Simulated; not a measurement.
# Nb, r2SCAN: a self-consistent calculation at fixed positions

Program: an electronic-structure code (development build), plane waves with its own PAW datasets. The system is an isolated atom, molecule or cluster in a periodic box.

## Input

Lengths are in Å, energies in eV and positions fractional. Keys for the starting density, mixing and convergence are left out.

```yaml
crystal:
  lattice:
    - [7.723853, 0.0, 0.0]
    - [0.0, 7.65555, 0.0]
    - [0.0, 0.0, 7.698343]
  atoms:
    - { symbol: Nb, position: [0.5, 0.5, 0.5], spin: 5.0 }
kpoints:
  mp_grid: { grid: [1, 1, 1], shift: [0.0, 0.0, 0.0] }
magnetization:
  spin_polarized: true
scf:
  occupations: { method: gaussian, width: 0.0145 }
hamiltonian:
  pseudopotentials: { kind: paw }
  xc: r2scan
basis:
  ecutwfc: 500
```

## Result

- Free energy: -4557.3114 eV per cell, -4557.3114 eV per atom (its zero depends on the PAW datasets)
- Energy extrapolated to zero smearing: -4557.3114 eV per cell
- Valence electrons: 13
- k-points at the start of the run: 1 (the crystal's symmetry wasn't imposed)
- Spin: collinear
- Total spin moment of the cell: about 5.0 μB

Electrons near each atom are the smooth valence density's integral over a sphere (radii in Å: Nb 1.40). The spheres may overlap, only waves up to 11 Å⁻¹ are summed, and the values aren't ionic charges. The spin moments are the program's own, from other spheres that don't overlap.

| Atom | Electrons | Spin moment, μB |
|---|---|---|
| Nb 1 | 11.10 | 4.93 |

Long-wave Fourier components of the smooth valence density, as its integral over the cell times exp(-iG·r), in electrons:

| h k l | d, Å | Re | Im |
|---|---|---|---|
| 1 0 0 | 7.724 | -11.5 | 0.00 |
| 0 0 1 | 7.698 | -11.5 | 0.00 |
| 0 1 0 | 7.656 | -11.5 | 0.00 |
| 1 0 1 | 5.452 | 10.3 | 0.00 |
| 1 0 -1 | 5.452 | 10.4 | 0.00 |
| 1 1 0 | 5.437 | 10.3 | 0.00 |
| 1 -1 0 | 5.437 | 10.4 | 0.00 |
| 0 1 1 | 5.428 | 10.4 | 0.00 |
| 0 1 -1 | 5.428 | 10.2 | 0.00 |
| 1 1 1 | 4.441 | -9.30 | 0.00 |
| 1 1 -1 | 4.441 | -9.30 | 0.00 |
| 1 -1 1 | 4.441 | -9.31 | 0.00 |
| 1 -1 -1 | 4.441 | -9.53 | 0.00 |
| 2 0 0 | 3.862 | 8.63 | 0.00 |

This state isn't known to be the ground state.
